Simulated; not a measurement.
# Co2F6, a composed functional +U: a self-consistent calculation at fixed positions

Program: an electronic-structure code (development build), plane waves with its own PAW datasets. The cell is strained, with displaced atoms. It was generated, and needn't be a real material.

## Input

Lengths are in Å, energies in eV and positions fractional. Keys for the starting density, mixing and convergence are left out.

```yaml
crystal:
  lattice:
    - [5.291014, -0.000282, 0.007055]
    - [-2.407232, 4.439165, 0.000352]
    - [-2.401545, 1.569476, 4.153039]
  atoms:
    - { symbol: Co, position: [0.965507, 0.963168, 0.999127] }
    - { symbol: Co, position: [0.508291, 0.568014, 0.453852] }
    - { symbol: F, position: [0.726528, 0.683342, 0.233268] }
    - { symbol: F, position: [0.729666, 0.875762, 0.628091] }
    - { symbol: F, position: [0.767429, 0.241029, 0.914814] }
    - { symbol: F, position: [0.298385, 0.388962, 0.783575] }
    - { symbol: F, position: [0.273483, 0.158307, 0.348613] }
    - { symbol: F, position: [0.261612, 0.766326, 0.145121] }
kpoints:
  mp_grid: { grid: [4, 4, 4], shift: [0.5, 0.0, 0.0] }
magnetization:
  spin_polarized: false
scf:
  occupations: { method: methfessel_paxton, width: 0.067 }
  lower_state_search: "off"
hamiltonian:
  pseudopotentials: { kind: paw }
  xc: { exchange: slater, correlation: lda }
  hubbard:
    projectors: all-electron-ortho-atomic
    sites: [{ species: Co, l: d, u_eff: 6.74 }]
basis:
  ecutwfc: 420
```

## Result

- Free energy: -14875.7377 eV per cell, -1859.4672 eV per atom (its zero depends on the PAW datasets)
- Energy extrapolated to zero smearing: -14875.7377 eV per cell
- Valence electrons: 76
- k-points at the start of the run: 32
- Spin: not polarised

Electrons near each atom are the smooth valence density's integral over a sphere (radii in Å: Co 1.39, F 0.96). The spheres may overlap, only waves up to 11 Å⁻¹ are summed, and the values aren't ionic charges.

| Atom | Electrons |
|---|---|
| Co 1 | 17.40 |
| Co 2 | 18.09 |
| F 3 | 6.85 |
| F 4 | 6.73 |
| F 5 | 6.60 |
| F 6 | 6.58 |
| F 7 | 6.61 |
| F 8 | 6.77 |

Eigenvalues of the Hubbard occupation matrices (for one spin):

- Co 1 3d: 0.25 0.29 1.00 1.00 1.00
- Co 2 3d: 0.26 0.28 0.99 1.00 1.00

Long-wave Fourier components of the smooth valence density, as the integral over the cell of the density times exp(-iG·r), in electrons:

| h k l | d, Å | Re | Im |
|---|---|---|---|
| 1 0 0 | 4.421 | -4.63 | 3.91 |
| 0 0 1 | 4.155 | 3.75 | -6.28 |
| 0 1 0 | 4.152 | 2.37 | 9.66 |
| 1 -1 -1 | 4.150 | -0.12 | -1.05 |
| 0 1 1 | 3.654 | 30.4 | -2.39 |
| 1 -1 0 | 3.652 | 32.6 | 7.91 |
| 1 0 -1 | 3.644 | 31.6 | -1.39 |
| 1 0 1 | 2.646 | 18.6 | 5.43 |
| 1 1 0 | 2.641 | 15.7 | 1.51 |
| 2 -1 -1 | 2.640 | 15.5 | 1.48 |
| 1 -2 -1 | 2.525 | 9.39 | 2.13 |
| 0 1 -1 | 2.524 | 6.96 | -4.70 |
| 1 -1 -2 | 2.524 | 6.76 | -4.02 |
| 1 1 1 | 2.270 | -0.74 | 7.30 |

This state isn't known to be the ground state. Spin polarisation was switched off, and a magnetic state may lie much lower.
